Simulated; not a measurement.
# RhF6O2, PBE: a self-consistent calculation at fixed positions

Program: an electronic-structure code (development build), plane waves with its own PAW datasets. The cell is strained, with displaced atoms. It was generated, and needn't be a real material.

## Input

Lengths are in Å, energies in eV and positions fractional. Keys for the starting density, mixing and convergence are left out.

```yaml
crystal:
  lattice:
    - [4.999577, -0.013391, -0.018281]
    - [1.05408, 4.781764, -0.081967]
    - [0.009544, 0.898528, 4.757318]
  atoms:
    - { symbol: Rh, position: [0.983377, 0.99009, 0.997154] }
    - { symbol: F, position: [0.078902, 0.220333, 0.695539] }
    - { symbol: F, position: [0.920204, 0.793191, 0.308512] }
    - { symbol: O, position: [0.533157, 0.582547, 0.565292] }
    - { symbol: O, position: [0.447559, 0.428804, 0.449868] }
    - { symbol: F, position: [0.2406, 0.680509, 0.912204] }
    - { symbol: F, position: [0.781111, 0.306076, 0.117151] }
    - { symbol: F, position: [0.291299, 0.049108, 0.188653] }
    - { symbol: F, position: [0.70735, 0.939872, 0.803456] }
kpoints:
  mp_grid: { grid: [4, 4, 4], shift: [0.5, 0.0, 0.0] }
magnetization:
  spin_polarized: false
scf:
  occupations: { method: fermi_dirac }
  lower_state_search: "off"
hamiltonian:
  pseudopotentials: { kind: paw }
  xc: pbe
basis:
  ecutwfc: 420
```

## Result

- Free energy: -12374.2098 eV per cell, -1374.9122 eV per atom (its zero depends on the PAW datasets)
- Energy extrapolated to zero smearing: -12373.9943 eV per cell
- Valence electrons: 71
- k-points at the start of the run: 32
- Spin: not polarised

Electrons near each atom are the smooth valence density's integral over a sphere (radii in Å: Rh 1.40, F 0.96, O 0.95). The spheres may overlap, only waves up to 11 Å⁻¹ are summed, and the values aren't ionic charges.

| Atom | Electrons |
|---|---|
| Rh 1 | 18.22 |
| F 2 | 6.69 |
| F 3 | 6.77 |
| O 4 | 5.96 |
| O 5 | 5.96 |
| F 6 | 6.66 |
| F 7 | 6.67 |
| F 8 | 6.66 |
| F 9 | 6.74 |

Long-wave Fourier components of the smooth valence density, as its integral over the cell times exp(-iG·r), in electrons:

| h k l | d, Å | Re | Im |
|---|---|---|---|
| 1 0 0 | 4.882 | 13.2 | 0.64 |
| 0 0 1 | 4.771 | 14.2 | -0.11 |
| 0 1 0 | 4.716 | 14.4 | 1.17 |
| 1 1 0 | 3.830 | 19.1 | 1.69 |
| 0 1 1 | 3.680 | 17.6 | 0.40 |
| 1 0 -1 | 3.480 | 15.2 | 1.43 |
| 1 0 1 | 3.348 | 16.2 | -0.15 |
| 1 1 1 | 3.157 | 11.5 | 0.28 |
| 0 1 -1 | 3.102 | 17.8 | 1.36 |
| 1 -1 0 | 3.076 | 16.2 | 2.69 |
| 1 1 -1 | 2.842 | 10.3 | 1.94 |
| 1 -1 -1 | 2.760 | 11.5 | -0.86 |
| 2 0 0 | 2.441 | 2.19 | 3.73 |
| 1 -1 1 | 2.440 | -24.4 | 1.71 |

This state isn't known to be the ground state.
